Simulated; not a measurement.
# Cm2O4, PBE +U: a self-consistent calculation at fixed positions

Program: an electronic-structure code (development build), plane waves with its own PAW datasets. The cell is a known structure type with other elements put in, at an estimated volume. It was generated, and needn't be a real material.

## Input

Lengths are in Å, energies in eV and positions fractional. Keys for the starting density, mixing and convergence are left out.

```yaml
crystal:
  lattice:
    - [2.7084643, 2.7084643, 0.0]
    - [-2.7084643, 2.7084643, 0.0]
    - [0.0, 0.0, 5.41692859]
  atoms:
    - { symbol: Cm, position: [0.0, 0.0, 0.0], spin: 6.0 }
    - { symbol: Cm, position: [0.5, 0.5, 0.5], spin: -6.0 }
    - { symbol: O, position: [0.5, 0.0, 0.25] }
    - { symbol: O, position: [0.0, 0.5, 0.75] }
    - { symbol: O, position: [0.5, 0.0, 0.75] }
    - { symbol: O, position: [0.0, 0.5, 0.25] }
kpoints:
  mp_grid: { grid: [5, 5, 4], shift: [0.5, 0.5, 0.5] }
magnetization:
  spin_polarized: true
scf:
  occupations: { method: fermi_dirac, width: 0.0991 }
hamiltonian:
  pseudopotentials: { kind: paw }
  xc: pbe
  hubbard:
    projectors: all-electron-ortho-atomic
    sites: [{ species: Cm, l: f, u_eff: 3.69 }]
basis:
  ecutwfc: 420
```

## Result

- Free energy: -34663.2161 eV per cell, -5777.2027 eV per atom (its zero depends on the PAW datasets)
- Energy extrapolated to zero smearing: -34663.1474 eV per cell
- Valence electrons: 60
- k-points at the start of the run: 12
- Spin: collinear
- Total spin moment of the cell: about -12.0 μB

Electrons near each atom are the smooth valence density's integral over a sphere (radii in Å: Cm 1.40, O 0.95). The spheres may overlap, only waves up to 11 Å⁻¹ are summed, and the values aren't ionic charges. The spin moments are the program's own, from other spheres that don't overlap.

| Atom | Electrons | Spin moment, μB |
|---|---|---|
| Cm 1 | 15.47 | -6.12 |
| Cm 2 | 15.47 | -6.12 |
| O 3 | 5.67 | 0.31 |
| O 4 | 5.67 | 0.31 |
| O 5 | 5.67 | 0.31 |
| O 6 | 5.67 | 0.31 |

Long-wave Fourier components of the smooth valence density, as its integral over the cell times exp(-iG·r), in electrons:

| h k l | d, Å | Re | Im |
|---|---|---|---|
| 0 1 1 | 3.127 | 20.0 | 0.00 |
| 0 1 -1 | 3.127 | 20.0 | 0.00 |
| 1 0 1 | 3.127 | 20.0 | 0.00 |
| 1 0 -1 | 3.127 | 20.0 | 0.00 |
| 1 1 0 | 2.708 | 0.26 | 0.00 |
| 1 -1 0 | 2.708 | 0.26 | 0.00 |
| 0 0 2 | 2.708 | 0.25 | 0.00 |
| 0 2 0 | 1.915 | 21.3 | 0.00 |
| 2 0 0 | 1.915 | 21.3 | 0.00 |
| 1 1 2 | 1.915 | 21.3 | 0.00 |
| 1 1 -2 | 1.915 | 21.3 | 0.00 |
| 1 -1 2 | 1.915 | 21.3 | 0.00 |
| 1 -1 -2 | 1.915 | 21.3 | 0.00 |
| 1 2 1 | 1.633 | 6.88 | 0.00 |

This state isn't known to be the ground state. An open f shell has many self-consistent states, and a run often ends in a higher one.
